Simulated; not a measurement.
# Tb2Cs4, PBE: a self-consistent calculation at fixed positions

Program: an electronic-structure code (development build), plane waves with its own PAW datasets. The cell is a known structure type with other elements put in, at an estimated volume. It was generated, and needn't be a real material.

## Input

Lengths are in Å, energies in eV and positions fractional. Keys for the starting density, mixing and convergence are left out.

```yaml
crystal:
  lattice:
    - [3.91281953, 3.91281953, 7.82563906]
    - [7.82563906, 3.91281953, 3.91281953]
    - [3.91281953, 7.82563906, 3.91281953]
  atoms:
    - { symbol: Tb, position: [0.0, 0.0, 0.0], spin: 6.0 }
    - { symbol: Tb, position: [0.5, 0.5, 0.5], spin: 6.0 }
    - { symbol: Cs, position: [0.125, 0.125, 0.125] }
    - { symbol: Cs, position: [0.625, 0.625, 0.625] }
    - { symbol: Cs, position: [0.375, 0.375, 0.375] }
    - { symbol: Cs, position: [0.875, 0.875, 0.875] }
kpoints:
  mp_grid: { grid: [4, 4, 4], shift: [0.0, 0.0, 0.0] }
magnetization:
  spin_polarized: true
scf:
  occupations: { method: fermi_dirac }
hamiltonian:
  pseudopotentials: { kind: paw }
  xc: pbe
basis:
  ecutwfc: 420
```

## Result

- Free energy: -42561.5157 eV per cell, -7093.5859 eV per atom (its zero depends on the PAW datasets)
- Energy extrapolated to zero smearing: -42561.2071 eV per cell
- Valence electrons: 74
- k-points at the start of the run: 36 (the crystal's symmetry wasn't imposed)
- Spin: collinear
- Total spin moment of the cell: about 15.9 μB

Electrons near each atom are the smooth valence density's integral over a sphere (radii in Å: Tb 1.40, Cs 1.40). The spheres may overlap, only waves up to 11 Å⁻¹ are summed, and the values aren't ionic charges. The spin moments are the program's own, from other spheres that don't overlap.

| Atom | Electrons | Spin moment, μB |
|---|---|---|
| Tb 1 | 16.96 | 6.35 |
| Tb 2 | 16.96 | 6.41 |
| Cs 3 | 6.75 | 0.17 |
| Cs 4 | 6.75 | 0.17 |
| Cs 5 | 6.75 | 0.17 |
| Cs 6 | 6.75 | 0.17 |

Long-wave Fourier components of the smooth valence density, as its integral over the cell times exp(-iG·r), in electrons:

| h k l | d, Å | Re | Im |
|---|---|---|---|
| 0 1 1 | 4.518 | 29.3 | 0.00 |
| 1 0 1 | 4.518 | 29.3 | 0.00 |
| 1 1 0 | 4.518 | 29.3 | 0.00 |
| 2 2 2 | 4.518 | 29.3 | 0.00 |
| 1 2 1 | 3.913 | 9.77 | 0.00 |
| 1 1 2 | 3.913 | 9.77 | 0.00 |
| 2 1 1 | 3.913 | 9.77 | 0.00 |
| 0 1 -1 | 2.767 | 31.5 | 0.00 |
| 1 -1 0 | 2.767 | 31.5 | 0.00 |
| 2 3 3 | 2.767 | 31.5 | 0.00 |
| 3 2 3 | 2.767 | 31.5 | 0.00 |
| 3 3 2 | 2.767 | 31.5 | 0.00 |
| 1 0 -1 | 2.767 | 31.5 | 0.00 |
| 0 2 0 | 2.360 | 18.7 | 0.00 |

This state isn't known to be the ground state. An open f shell has many self-consistent states, and a run often ends in a higher one.
